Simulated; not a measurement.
# NaBeAs3, PBE: a self-consistent calculation at fixed positions

Program: an electronic-structure code (development build), plane waves with its own PAW datasets. The cell is a known structure type with other elements put in, then strained and with its atoms displaced. It was generated, and needn't be a real material.

## Input

Lengths are in Å, energies in eV and positions fractional. Keys for the starting density, mixing and convergence are left out.

```yaml
crystal:
  lattice:
    - [4.112792, -0.047065, 0.030726]
    - [-0.047065, 4.19847, 0.062246]
    - [0.030726, 0.062246, 4.016163]
  atoms:
    - { symbol: Na, position: [0.500327, 0.528071, 0.491686] }
    - { symbol: Be, position: [0.994671, 0.980148, 0.024119] }
    - { symbol: As, position: [0.053086, 0.967088, 0.467344] }
    - { symbol: As, position: [0.539717, 0.014843, 0.976167] }
    - { symbol: As, position: [0.991892, 0.529243, 0.017182] }
kpoints:
  mp_grid: { grid: [5, 4, 5], shift: [0.5, 0.0, 0.5] }
magnetization:
  spin_polarized: false
scf:
  occupations: { method: fermi_dirac }
  lower_state_search: "off"
hamiltonian:
  pseudopotentials: { kind: paw }
  xc: pbe
basis:
  ecutwfc: 420
```

## Result

- Free energy: -16142.2738 eV per cell, -3228.4548 eV per atom (its zero depends on the PAW datasets)
- Energy extrapolated to zero smearing: -16142.2410 eV per cell
- Valence electrons: 56
- k-points at the start of the run: 51
- Spin: not polarised

Electrons near each atom are the smooth valence density's integral over a sphere (radii in Å: Na 1.40, Be 1.31, As 1.40). The spheres may overlap, only waves up to 11 Å⁻¹ are summed, and the values aren't ionic charges.

| Atom | Electrons |
|---|---|
| Na 1 | 8.60 |
| Be 2 | 4.19 |
| As 3 | 14.47 |
| As 4 | 14.37 |
| As 5 | 14.39 |

Long-wave Fourier components of the smooth valence density, as its integral over the cell times exp(-iG·r), in electrons:

| h k l | d, Å | Re | Im |
|---|---|---|---|
| 0 1 0 | 4.196 | 5.66 | 5.00 |
| 1 0 0 | 4.112 | 5.29 | -0.30 |
| 0 0 1 | 4.014 | 5.56 | -2.48 |
| 1 -1 0 | 2.971 | -3.86 | -4.81 |
| 0 1 1 | 2.946 | -1.53 | -1.41 |
| 1 1 0 | 2.904 | -2.19 | 2.36 |
| 1 0 1 | 2.895 | -2.55 | 1.92 |
| 0 1 -1 | 2.857 | -3.10 | -2.86 |
| 1 0 -1 | 2.850 | -0.66 | 10.2 |
| 1 -1 -1 | 2.400 | -27.9 | 4.81 |
| 1 1 1 | 2.389 | -30.5 | 3.76 |
| 1 -1 1 | 2.377 | -30.2 | 0.29 |
| 1 1 -1 | 2.317 | -28.7 | 8.33 |
| 0 2 0 | 2.098 | 26.6 | -2.84 |

This state isn't known to be the ground state.
